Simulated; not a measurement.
# Ru2Se2Si2, r2SCAN: a self-consistent calculation at fixed positions

Program: an electronic-structure code (development build), plane waves with its own PAW datasets. The cell is a known structure type with other elements put in, then strained and with its atoms displaced. It was generated, and needn't be a real material.

## Input

Lengths are in Å, energies in eV and positions fractional. Keys for the starting density, mixing and convergence are left out.

```yaml
crystal:
  lattice:
    - [4.050765, 0.024366, 0.014014]
    - [0.024366, 4.105793, -0.013733]
    - [0.023, -0.022539, 6.677265]
  atoms:
    - { symbol: Ru, position: [0.764325, 0.281057, 0.975895] }
    - { symbol: Ru, position: [0.184805, 0.758031, 0.97483] }
    - { symbol: Se, position: [0.285528, 0.256062, 0.70151] }
    - { symbol: Se, position: [0.768693, 0.717405, 0.304593] }
    - { symbol: Si, position: [0.23618, 0.249878, 0.143691] }
    - { symbol: Si, position: [0.73444, 0.769433, 0.8215] }
kpoints:
  mp_grid: { grid: [5, 5, 3], shift: [0.0, 0.5, 0.5] }
magnetization:
  spin_polarized: false
scf:
  occupations: { method: cold, width: 0.0797 }
  lower_state_search: "off"
hamiltonian:
  pseudopotentials: { kind: paw }
  xc: r2scan
basis:
  ecutwfc: 500
```

## Result

- Free energy: -24013.4021 eV per cell, -4002.2337 eV per atom (its zero depends on the PAW datasets)
- Energy extrapolated to zero smearing: -24013.4011 eV per cell
- Valence electrons: 72
- k-points at the start of the run: 38
- Spin: not polarised

Electrons near each atom are the smooth valence density's integral over a sphere (radii in Å: Ru 1.40, Se 1.40, Si 1.40). The spheres may overlap, only waves up to 11 Å⁻¹ are summed, and the values aren't ionic charges.

| Atom | Electrons |
|---|---|
| Ru 1 | 15.75 |
| Ru 2 | 15.77 |
| Se 3 | 14.91 |
| Se 4 | 14.81 |
| Si 5 | 3.85 |
| Si 6 | 4.22 |

Long-wave Fourier components of the smooth valence density, as its integral over the cell times exp(-iG·r), in electrons:

| h k l | d, Å | Re | Im |
|---|---|---|---|
| 0 0 1 | 6.677 | 22.2 | 4.93 |
| 0 1 0 | 4.106 | -4.59 | 0.02 |
| 1 0 0 | 4.051 | 4.59 | 1.26 |
| 0 1 -1 | 3.508 | -20.1 | -2.22 |
| 0 1 1 | 3.487 | 19.1 | 1.30 |
| 1 0 1 | 3.474 | 25.1 | -3.03 |
| 1 0 -1 | 3.452 | -13.9 | 3.26 |
| 0 0 2 | 3.338 | 0.79 | 7.00 |
| 1 1 0 | 2.901 | -4.72 | 2.43 |
| 1 -1 0 | 2.866 | 4.37 | -10.2 |
| 1 1 1 | 2.661 | 18.0 | 2.67 |
| 1 1 -1 | 2.660 | 25.0 | -2.51 |
| 1 -1 1 | 2.643 | -21.6 | -4.87 |
| 1 -1 -1 | 2.625 | -20.5 | -0.96 |

This state isn't known to be the ground state.
